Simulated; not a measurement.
# Cu2Al2O4, PBEsol: a self-consistent calculation at fixed positions

Program: an electronic-structure code (development build), plane waves with its own PAW datasets. The cell matches entry 1531583 of the Crystallography Open Database, at 1.049 times its volume per atom.

## Input

Lengths are in Å, energies in eV and positions fractional. Keys for the starting density, mixing and convergence are left out.

```yaml
crystal:
  lattice:
    - [2.864312, 0.0, 0.0]
    - [-1.432156, 2.480571, 0.0]
    - [0.0, 0.0, 11.453895]
  atoms:
    - { symbol: Cu, position: [0.3333, 0.6667, 0.25] }
    - { symbol: Cu, position: [0.6666, 0.3333, 0.75] }
    - { symbol: Al, position: [0.0, 0.0, 0.0] }
    - { symbol: Al, position: [0.0, 0.0, 0.5] }
    - { symbol: O, position: [0.3333, 0.6667, 0.0843] }
    - { symbol: O, position: [0.6666, 0.3333, 0.5843] }
    - { symbol: O, position: [0.3333, 0.6667, 0.4157] }
    - { symbol: O, position: [0.6667, 0.3334, 0.9157] }
kpoints:
  mp_grid: { grid: [7, 7, 2], shift: [0.0, 0.0, 0.0] }
magnetization:
  spin_polarized: false
scf:
  occupations: { method: fermi_dirac }
  lower_state_search: "off"
hamiltonian:
  pseudopotentials: { kind: paw }
  xc: pbesol
total_charge: -2
basis:
  ecutwfc: 420
```

## Result

- Free energy: -16451.1688 eV per cell, -2056.3961 eV per atom (its zero depends on the PAW datasets)
- Energy extrapolated to zero smearing: -16451.1076 eV per cell
- Valence electrons: 70
- k-points at the start of the run: 50
- Spin: not polarised

Electrons near each atom are the smooth valence density's integral over a sphere (radii in Å: Cu 1.40, Al 1.40, O 0.95). The spheres may overlap, only waves up to 11 Å⁻¹ are summed, and the values aren't ionic charges.

| Atom | Electrons |
|---|---|
| Cu 1 | 19.14 |
| Cu 2 | 19.14 |
| Al 3 | 4.10 |
| Al 4 | 4.09 |
| O 5 | 5.92 |
| O 6 | 5.92 |
| O 7 | 5.92 |
| O 8 | 5.92 |

Long-wave Fourier components of the smooth valence density, as its integral over the cell times exp(-iG·r), in electrons:

| h k l | d, Å | Re | Im |
|---|---|---|---|
| 0 0 2 | 5.727 | -20.7 | 0.00 |
| 0 0 4 | 2.864 | 20.7 | 0.00 |
| 0 1 0 | 2.481 | -20.7 | 0.00 |
| 1 0 0 | 2.481 | -20.7 | -0.01 |
| 1 -1 0 | 2.481 | -20.7 | -0.01 |
| 0 1 1 | 2.424 | 29.1 | 0.00 |
| 0 1 -1 | 2.424 | -29.1 | 0.00 |
| 1 0 1 | 2.424 | -29.1 | -0.01 |
| 1 0 -1 | 2.424 | 29.1 | 0.01 |
| 1 -1 1 | 2.424 | 29.1 | 0.01 |
| 1 -1 -1 | 2.424 | -29.1 | -0.01 |
| 0 1 2 | 2.276 | 8.96 | 0.00 |
| 0 1 -2 | 2.276 | 8.96 | 0.00 |
| 1 0 2 | 2.276 | 8.96 | 0.01 |

This state isn't known to be the ground state.
